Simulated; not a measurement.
# BiP, PBE: a self-consistent calculation at fixed positions

Program: an electronic-structure code (development build), plane waves with its own PAW datasets. The cell is a known structure type with other elements put in, then strained and with its atoms displaced. It was generated, and needn't be a real material.

## Input

Lengths are in Å, energies in eV and positions fractional. Keys for the starting density, mixing and convergence are left out.

```yaml
crystal:
  lattice:
    - [-0.199706, 2.907915, 2.953896]
    - [2.815769, -0.120292, 2.874482]
    - [2.892623, 2.905355, -0.197146]
  atoms:
    - { symbol: Bi, position: [0.986778, 0.961383, 0.12733] }
    - { symbol: P, position: [0.514956, 0.531533, 0.522811] }
kpoints:
  mp_grid: { grid: [5, 5, 5], shift: [0.5, 0.5, 0.5] }
magnetization:
  spin_polarized: false
scf:
  occupations: { method: fermi_dirac }
  lower_state_search: "off"
hamiltonian:
  pseudopotentials: { kind: paw }
  xc: pbe
basis:
  ecutwfc: 420
```

## Result

- Free energy: -13152.0407 eV per cell, -6576.0203 eV per atom (its zero depends on the PAW datasets)
- Energy extrapolated to zero smearing: -13152.0376 eV per cell
- Valence electrons: 20
- k-points at the start of the run: 63
- Spin: not polarised

Electrons near each atom are the smooth valence density's integral over a sphere (radii in Å: Bi 1.40, P 1.39). The spheres may overlap, only waves up to 11 Å⁻¹ are summed, and the values aren't ionic charges.

| Atom | Electrons |
|---|---|
| Bi 1 | 12.73 |
| P 2 | 4.33 |

Long-wave Fourier components of the smooth valence density, as its integral over the cell times exp(-iG·r), in electrons:

| h k l | d, Å | Re | Im |
|---|---|---|---|
| 1 0 0 | 3.543 | 6.73 | 1.00 |
| 0 0 1 | 3.536 | 4.02 | -6.23 |
| 0 1 0 | 3.420 | 6.42 | 2.59 |
| 1 1 1 | 3.239 | 5.67 | -3.00 |
| 1 1 0 | 3.001 | 9.16 | 1.97 |
| 1 0 1 | 2.963 | 7.53 | -5.48 |
| 0 1 1 | 2.942 | 8.12 | -4.62 |
| 1 0 -1 | 2.207 | 3.91 | 4.05 |
| 0 1 -1 | 2.155 | 3.04 | 4.29 |
| 1 -1 0 | 2.136 | 5.38 | -0.73 |
| 2 1 1 | 2.065 | 4.64 | -1.97 |
| 1 1 2 | 2.043 | 1.63 | -4.55 |
| 1 2 1 | 2.009 | 4.55 | -1.20 |
| 1 1 -1 | 1.868 | 1.58 | 3.47 |

This state isn't known to be the ground state.
